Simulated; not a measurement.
# Sm2V2Sb4, a composed functional: a self-consistent calculation at fixed positions

Program: an electronic-structure code (development build), plane waves with its own PAW datasets. The cell is a known structure type with other elements put in, at an estimated volume. It was generated, and needn't be a real material.

## Input

Lengths are in Å, energies in eV and positions fractional. Keys for the starting density, mixing and convergence are left out.

```yaml
crystal:
  lattice:
    - [4.26901382, 0.0, 0.0]
    - [2.13450691, -10.94475395, 0.0]
    - [0.0, 0.0, -4.2920003]
  atoms:
    - { symbol: Sm, position: [0.13863, 0.72274, 0.75] }
    - { symbol: Sm, position: [0.86137, 0.27726, 0.25] }
    - { symbol: V, position: [0.1538, 0.0, 0.0] }
    - { symbol: V, position: [0.8462, 0.0, 0.5] }
    - { symbol: Sb, position: [0.40698, 0.18604, 0.75] }
    - { symbol: Sb, position: [0.59302, 0.81396, 0.25] }
    - { symbol: Sb, position: [0.75016, 0.49968, 0.75] }
    - { symbol: Sb, position: [0.24984, 0.50032, 0.25] }
kpoints:
  mp_grid: { grid: [4, 2, 4], shift: [0.5, 0.0, 0.5] }
magnetization:
  spin_polarized: false
scf:
  occupations: { method: methfessel_paxton, width: 0.0216 }
  lower_state_search: "off"
hamiltonian:
  pseudopotentials: { kind: paw }
  xc: { exchange: rpw86, correlation: lyp }
basis:
  ecutwfc: 420
```

## Result

- Free energy: -48584.5161 eV per cell, -6073.0645 eV per atom (its zero depends on the PAW datasets)
- Energy extrapolated to zero smearing: -48584.5159 eV per cell
- Valence electrons: 118
- k-points at the start of the run: 8
- Spin: not polarised

Electrons near each atom are the smooth valence density's integral over a sphere (radii in Å: Sm 1.40, V 1.40, Sb 1.40). The spheres may overlap, only waves up to 11 Å⁻¹ are summed, and the values aren't ionic charges.

| Atom | Electrons |
|---|---|
| Sm 1 | 13.78 |
| Sm 2 | 13.78 |
| V 3 | 12.11 |
| V 4 | 12.11 |
| Sb 5 | 13.32 |
| Sb 6 | 13.32 |
| Sb 7 | 13.25 |
| Sb 8 | 13.25 |

Long-wave Fourier components of the smooth valence density, as its integral over the cell times exp(-iG·r), in electrons:

| h k l | d, Å | Re | Im |
|---|---|---|---|
| 0 1 0 | 10.945 | 2.45 | 0.00 |
| 0 2 0 | 5.472 | 5.71 | 0.00 |
| 1 0 0 | 4.190 | 7.45 | 0.00 |
| 1 1 0 | 4.190 | 7.45 | 0.00 |
| 0 1 1 | 3.996 | -1.42 | 0.00 |
| 0 1 -1 | 3.996 | 1.42 | 0.00 |
| 1 2 0 | 3.685 | -3.16 | 0.00 |
| 1 -1 0 | 3.685 | -3.16 | 0.00 |
| 0 3 0 | 3.648 | -10.7 | 0.00 |
| 0 2 1 | 3.377 | 20.5 | 0.00 |
| 0 2 -1 | 3.377 | -20.5 | 0.00 |
| 1 3 0 | 3.056 | 21.4 | 0.00 |
| 1 -2 0 | 3.056 | 21.4 | 0.00 |
| 1 0 1 | 2.998 | 5.22 | -13.8 |

This state isn't known to be the ground state.
